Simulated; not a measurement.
# I4O4H4F4, r2SCAN: a self-consistent calculation at fixed positions

Program: an electronic-structure code (development build), plane waves with its own PAW datasets. The cell is a known structure type with other elements put in, at an estimated volume. It was generated, and needn't be a real material.

## Input

Lengths are in Å, energies in eV and positions fractional. Keys for the starting density, mixing and convergence are left out.

```yaml
crystal:
  lattice:
    - [11.935917, 0.0, 0.0]
    - [0.0, 3.620047, 0.0]
    - [0.0, 0.0, 5.509664]
  atoms:
    - { symbol: I, position: [0.1322, 0.75, 0.5109] }
    - { symbol: I, position: [0.3678, 0.25, 0.0109] }
    - { symbol: I, position: [0.6322, 0.75, 0.9891] }
    - { symbol: I, position: [0.8678, 0.25, 0.4891] }
    - { symbol: O, position: [0.4517, 0.75, 0.7816] }
    - { symbol: O, position: [0.0483, 0.25, 0.2816] }
    - { symbol: O, position: [0.9517, 0.75, 0.7184] }
    - { symbol: O, position: [0.5483, 0.25, 0.2184] }
    - { symbol: H, position: [0.9247, 0.75, 0.916] }
    - { symbol: H, position: [0.5753, 0.25, 0.416] }
    - { symbol: H, position: [0.4247, 0.75, 0.584] }
    - { symbol: H, position: [0.0753, 0.25, 0.084] }
    - { symbol: F, position: [0.2047, 0.25, 0.7473] }
    - { symbol: F, position: [0.2953, 0.75, 0.2473] }
    - { symbol: F, position: [0.7047, 0.25, 0.7527] }
    - { symbol: F, position: [0.7953, 0.75, 0.2527] }
kpoints:
  mp_grid: { grid: [2, 5, 3], shift: [0.5, 0.5, 0.5] }
magnetization:
  spin_polarized: false
scf:
  occupations: { method: fermi_dirac }
  lower_state_search: "off"
hamiltonian:
  pseudopotentials: { kind: paw }
  xc: r2scan
basis:
  ecutwfc: 500
```

## Result

- Free energy: -35667.1303 eV per cell, -2229.1956 eV per atom (its zero depends on the PAW datasets)
- Energy extrapolated to zero smearing: -35666.9730 eV per cell
- Valence electrons: 124
- k-points at the start of the run: 6
- Spin: not polarised

Electrons near each atom are the smooth valence density's integral over a sphere (radii in Å: I 1.40, O 0.95, H 0.66, F 0.96). The spheres may overlap, only waves up to 11 Å⁻¹ are summed, and the values aren't ionic charges.

| Atom | Electrons |
|---|---|
| I 1 | 14.82 |
| I 2 | 14.82 |
| I 3 | 14.82 |
| I 4 | 14.82 |
| O 5 | 5.60 |
| O 6 | 5.60 |
| O 7 | 5.60 |
| O 8 | 5.60 |
| H 9 | 0.71 |
| H 10 | 0.71 |
| H 11 | 0.71 |
| H 12 | 0.71 |
| F 13 | 6.65 |
| F 14 | 6.65 |
| F 15 | 6.65 |
| F 16 | 6.65 |

Long-wave Fourier components of the smooth valence density, as its integral over the cell times exp(-iG·r), in electrons:

| h k l | d, Å | Re | Im |
|---|---|---|---|
| 2 0 0 | 5.968 | -7.29 | 0.00 |
| 1 0 1 | 5.002 | -38.5 | 0.00 |
| 1 0 -1 | 5.002 | -38.5 | 0.00 |
| 2 0 1 | 4.048 | 4.06 | 0.00 |
| 2 0 -1 | 4.048 | -4.06 | 0.00 |
| 3 0 1 | 3.226 | 31.8 | 0.00 |
| 3 0 -1 | 3.226 | 31.8 | 0.00 |
| 2 1 0 | 3.095 | 17.1 | 0.00 |
| 2 -1 0 | 3.095 | -17.1 | 0.00 |
| 0 1 1 | 3.025 | 0.68 | 0.00 |
| 0 1 -1 | 3.025 | -0.68 | 0.00 |
| 4 0 0 | 2.984 | -24.3 | 0.00 |
| 1 1 1 | 2.933 | -28.3 | 0.00 |
| 1 1 -1 | 2.933 | -28.3 | 0.00 |

This state isn't known to be the ground state.
